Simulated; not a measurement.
# LuGe3, PBE: a self-consistent calculation at fixed positions

Program: an electronic-structure code (development build), plane waves with its own PAW datasets. The system is an isolated atom, molecule or cluster in a periodic box.

## Input

Lengths are in Å, energies in eV and positions fractional. Keys for the starting density, mixing and convergence are left out.

```yaml
crystal:
  lattice:
    - [14.545867, 0.0, 0.0]
    - [0.0, 14.545867, 0.0]
    - [0.0, 0.0, 14.545867]
  atoms:
    - { symbol: Lu, position: [0.5, 0.5, 0.5] }
    - { symbol: Ge, position: [0.5, 0.5, 0.308109069] }
    - { symbol: Ge, position: [0.5, 0.5, 0.691890931] }
    - { symbol: Ge, position: [0.321295024, 0.396845356, 0.5] }
kpoints:
  mp_grid: { grid: [1, 1, 1], shift: [0.0, 0.0, 0.0] }
magnetization:
  spin_polarized: false
scf:
  occupations: { method: gaussian, width: 0.0663 }
  lower_state_search: "off"
hamiltonian:
  pseudopotentials: { kind: paw }
  xc: pbe
basis:
  ecutwfc: 420
```

## Result

- Free energy: -27607.8900 eV per cell, -6901.9725 eV per atom (its zero depends on the PAW datasets)
- Energy extrapolated to zero smearing: -27607.8690 eV per cell
- Valence electrons: 67
- k-points at the start of the run: 1
- Spin: not polarised

Electrons near each atom are the smooth valence density's integral over a sphere (radii in Å: Lu 1.40, Ge 1.40). The spheres may overlap, only waves up to 11 Å⁻¹ are summed, and the values aren't ionic charges.

| Atom | Electrons |
|---|---|
| Lu 1 | 22.81 |
| Ge 2 | 12.45 |
| Ge 3 | 12.45 |
| Ge 4 | 12.38 |

Long-wave Fourier components of the smooth valence density, as its integral over the cell times exp(-iG·r), in electrons:

| h k l | d, Å | Re | Im |
|---|---|---|---|
| 0 0 1 | 14.546 | -47.9 | 0.00 |
| 0 1 0 | 14.546 | -62.8 | -8.39 |
| 1 0 0 | 14.546 | -57.8 | -12.5 |
| 0 1 1 | 10.286 | 44.2 | 8.20 |
| 0 1 -1 | 10.286 | 44.2 | 8.20 |
| 1 0 1 | 10.286 | 39.3 | 12.2 |
| 1 0 -1 | 10.286 | 39.3 | 12.2 |
| 1 1 0 | 10.286 | 48.1 | 13.4 |
| 1 -1 0 | 10.286 | 62.7 | 6.22 |
| 1 1 1 | 8.398 | -30.2 | -13.1 |
| 1 1 -1 | 8.398 | -30.2 | -13.1 |
| 1 -1 1 | 8.398 | -44.5 | -6.08 |
| 1 -1 -1 | 8.398 | -44.5 | -6.08 |
| 0 0 2 | 7.273 | 16.4 | 0.00 |

This state isn't known to be the ground state.
